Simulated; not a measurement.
# Si2Te4, a composed functional: a self-consistent calculation at fixed positions

Program: an electronic-structure code (development build), plane waves with its own PAW datasets. The cell is a known structure type with other elements put in, at an estimated volume, with no exact symmetry. It was generated, and needn't be a real material.

## Input

Lengths are in Å, energies in eV and positions fractional. Keys for the starting density, mixing and convergence are left out.

```yaml
crystal:
  lattice:
    - [-3.62850594, 3.58880306, 3.07471319]
    - [3.6074427, -3.5926369, 3.05449073]
    - [3.61211234, 3.57624331, -3.07921328]
  atoms:
    - { symbol: Si, position: [0.223921, 0.218853, 0.008416] }
    - { symbol: Si, position: [0.732974, 0.785338, 0.021312] }
    - { symbol: Te, position: [0.633492, 0.151102, 0.786482] }
    - { symbol: Te, position: [0.112613, 0.291471, 0.451277] }
    - { symbol: Te, position: [0.365955, 0.889358, 0.204668] }
    - { symbol: Te, position: [0.832737, 0.657814, 0.514989] }
kpoints:
  mp_grid: { grid: [4, 4, 4], shift: [0.5, 0.0, 0.0] }
magnetization:
  spin_polarized: false
scf:
  occupations: { method: fermi_dirac }
  lower_state_search: "off"
hamiltonian:
  pseudopotentials: { kind: paw }
  xc: { exchange: pbe, correlation: pbe }
basis:
  ecutwfc: 420
```

## Result

- Free energy: -29188.7756 eV per cell, -4864.7959 eV per atom (its zero depends on the PAW datasets)
- Energy extrapolated to zero smearing: -29188.7065 eV per cell
- Valence electrons: 72
- k-points at the start of the run: 32
- Spin: not polarised

Electrons near each atom are the smooth valence density's integral over a sphere (radii in Å: Si 1.40, Te 1.40). The spheres may overlap, only waves up to 11 Å⁻¹ are summed, and the values aren't ionic charges.

| Atom | Electrons |
|---|---|
| Si 1 | 2.87 |
| Si 2 | 2.91 |
| Te 3 | 13.94 |
| Te 4 | 14.00 |
| Te 5 | 13.98 |
| Te 6 | 13.93 |

Long-wave Fourier components of the smooth valence density, as its integral over the cell times exp(-iG·r), in electrons:

| h k l | d, Å | Re | Im |
|---|---|---|---|
| 1 -1 0 | 5.097 | -9.29 | -2.46 |
| 0 0 1 | 5.074 | -13.6 | -2.94 |
| 1 0 -1 | 4.688 | 1.93 | -1.12 |
| 0 1 -1 | 4.660 | 2.02 | 2.87 |
| 0 1 0 | 4.657 | 7.67 | -3.76 |
| 1 0 0 | 4.655 | -0.81 | 2.72 |
| 1 -1 -1 | 3.610 | -15.3 | 1.46 |
| 1 -1 1 | 3.583 | -8.19 | -1.39 |
| 1 1 -1 | 3.064 | 34.9 | 0.94 |
| 2 -1 -1 | 2.864 | -28.3 | -2.54 |
| 1 0 -2 | 2.857 | 22.0 | -1.17 |
| 1 -2 0 | 2.851 | -29.0 | -0.38 |
| 2 -1 0 | 2.849 | 28.3 | 4.66 |
| 1 -2 1 | 2.845 | 27.0 | 1.90 |

This state isn't known to be the ground state.
